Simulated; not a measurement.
# InBi, a composed functional: a self-consistent calculation at fixed positions

Program: an electronic-structure code (development build), plane waves with its own PAW datasets. The cell is a known structure type with other elements put in, at an estimated volume. It was generated, and needn't be a real material.

## Input

Lengths are in Å, energies in eV and positions fractional. Keys for the starting density, mixing and convergence are left out.

```yaml
crystal:
  lattice:
    - [3.700056, 0.0, 0.0]
    - [-1.850028, 3.20435, 0.0]
    - [-1.850028, 1.068117, 4.546687]
  atoms:
    - { symbol: In, position: [0.5, 0.5, 0.5] }
    - { symbol: Bi, position: [0.0, 0.0, 0.0] }
kpoints:
  mp_grid: { grid: [4, 4, 2], shift: [0, 0, 0] }
magnetization:
  spin_polarized: false
scf:
  occupations: { method: fermi_dirac }
hamiltonian:
  pseudopotentials: { kind: paw }
  xc: { preset: r2scan0, exx: 0.248 }
basis:
  ecutwfc: 500
```

## Result

The hybrid ran on the mesh above. Its free energy and density were then corrected to a 6×6×4 mesh, by adding the change that an r2SCAN run showed between the two meshes.

- Free energy: -18019.7878 eV per cell, -9009.8939 eV per atom (its zero depends on the PAW datasets)
- Valence electrons: 28
- k-points at the start of the run: 14
- Spin: not polarised

Electrons near each atom are the smooth valence density's integral over a sphere (radii in Å: In 1.40, Bi 1.40). The spheres may overlap, only waves up to 11 Å⁻¹ are summed, and the values aren't ionic charges.

| Atom | Electrons |
|---|---|
| In 1 | 11.42 |
| Bi 2 | 12.85 |

Long-wave Fourier components of the smooth valence density, as its integral over the cell times exp(-iG·r), in electrons:

| h k l | d, Å | Re | Im |
|---|---|---|---|
| 0 0 1 | 4.547 | 1.09 | 0.00 |
| 0 1 0 | 3.119 | 0.41 | 0.00 |
| 1 0 0 | 3.119 | 0.41 | 0.00 |
| 1 -1 -1 | 3.119 | 0.41 | 0.00 |
| 0 1 1 | 2.900 | 14.9 | 0.00 |
| 1 0 -1 | 2.900 | 14.9 | 0.00 |
| 1 -1 0 | 2.900 | 14.9 | 0.00 |
| 0 1 -1 | 2.335 | 11.5 | 0.00 |
| 1 0 1 | 2.335 | 11.5 | 0.00 |
| 1 -1 -2 | 2.335 | 11.5 | 0.00 |
| 0 0 2 | 2.273 | 11.0 | 0.00 |
| 0 1 2 | 2.077 | -0.34 | 0.00 |
| 1 -1 1 | 2.077 | -0.33 | 0.00 |
| 1 0 -2 | 2.077 | -0.34 | 0.00 |

This state isn't known to be the ground state.
